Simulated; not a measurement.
# NdClO4Bi2, r2SCAN: a self-consistent calculation at fixed positions

Program: an electronic-structure code (development build), plane waves with its own PAW datasets. The cell is a known structure type with other elements put in, at an estimated volume. It was generated, and needn't be a real material.

## Input

Lengths are in Å, energies in eV and positions fractional. Keys for the starting density, mixing and convergence are left out.

```yaml
crystal:
  lattice:
    - [3.836755, 0.0, 0.0]
    - [0.0, 3.836755, 0.0]
    - [0.0, 0.0, 8.856043]
  atoms:
    - { symbol: Nd, position: [0.0, 0.0, 0.0] }
    - { symbol: Cl, position: [0.0, 0.0, 0.5] }
    - { symbol: O, position: [0.5, 0.0, 0.847] }
    - { symbol: O, position: [0.0, 0.5, 0.847] }
    - { symbol: O, position: [0.5, 0.0, 0.153] }
    - { symbol: O, position: [0.0, 0.5, 0.153] }
    - { symbol: Bi, position: [0.5, 0.5, 0.7191] }
    - { symbol: Bi, position: [0.5, 0.5, 0.2809] }
kpoints:
  mp_grid: { grid: [5, 5, 2], shift: [0.0, 0.0, 0.5] }
magnetization:
  spin_polarized: false
scf:
  occupations: { method: gaussian, width: 0.0272 }
  lower_state_search: standard
hamiltonian:
  pseudopotentials: { kind: paw }
  xc: r2scan
basis:
  ecutwfc: 500
```

## Result

- Free energy: -35528.6823 eV per cell, -4441.0853 eV per atom (its zero depends on the PAW datasets)
- Energy extrapolated to zero smearing: -35528.6768 eV per cell
- Valence electrons: 75
- k-points at the start of the run: 25 (the crystal's symmetry wasn't imposed)
- Spin: not polarised

Electrons near each atom are the smooth valence density's integral over a sphere (radii in Å: Nd 1.40, Cl 1.28, O 0.95, Bi 1.40). The spheres may overlap, only waves up to 11 Å⁻¹ are summed, and the values aren't ionic charges.

| Atom | Electrons |
|---|---|
| Nd 1 | 11.70 |
| Cl 2 | 6.21 |
| O 3 | 5.76 |
| O 4 | 5.76 |
| O 5 | 5.76 |
| O 6 | 5.76 |
| Bi 7 | 12.73 |
| Bi 8 | 12.73 |

Long-wave Fourier components of the smooth valence density, as its integral over the cell times exp(-iG·r), in electrons:

| h k l | d, Å | Re | Im |
|---|---|---|---|
| 0 0 1 | 8.856 | 14.2 | 0.00 |
| 0 0 2 | 4.428 | -12.4 | 0.00 |
| 0 1 0 | 3.837 | -6.15 | 0.00 |
| 1 0 0 | 3.837 | -6.16 | 0.00 |
| 0 1 1 | 3.521 | 7.21 | 0.00 |
| 0 1 -1 | 3.521 | 7.21 | 0.00 |
| 1 0 1 | 3.521 | 7.21 | 0.00 |
| 1 0 -1 | 3.521 | 7.21 | 0.00 |
| 0 0 3 | 2.952 | -5.88 | 0.00 |
| 0 1 2 | 2.900 | 23.6 | 0.00 |
| 0 1 -2 | 2.900 | 23.6 | 0.00 |
| 1 0 2 | 2.900 | 23.6 | 0.00 |
| 1 0 -2 | 2.900 | 23.6 | 0.00 |
| 1 1 0 | 2.713 | 5.81 | 0.00 |

This state isn't known to be the ground state.
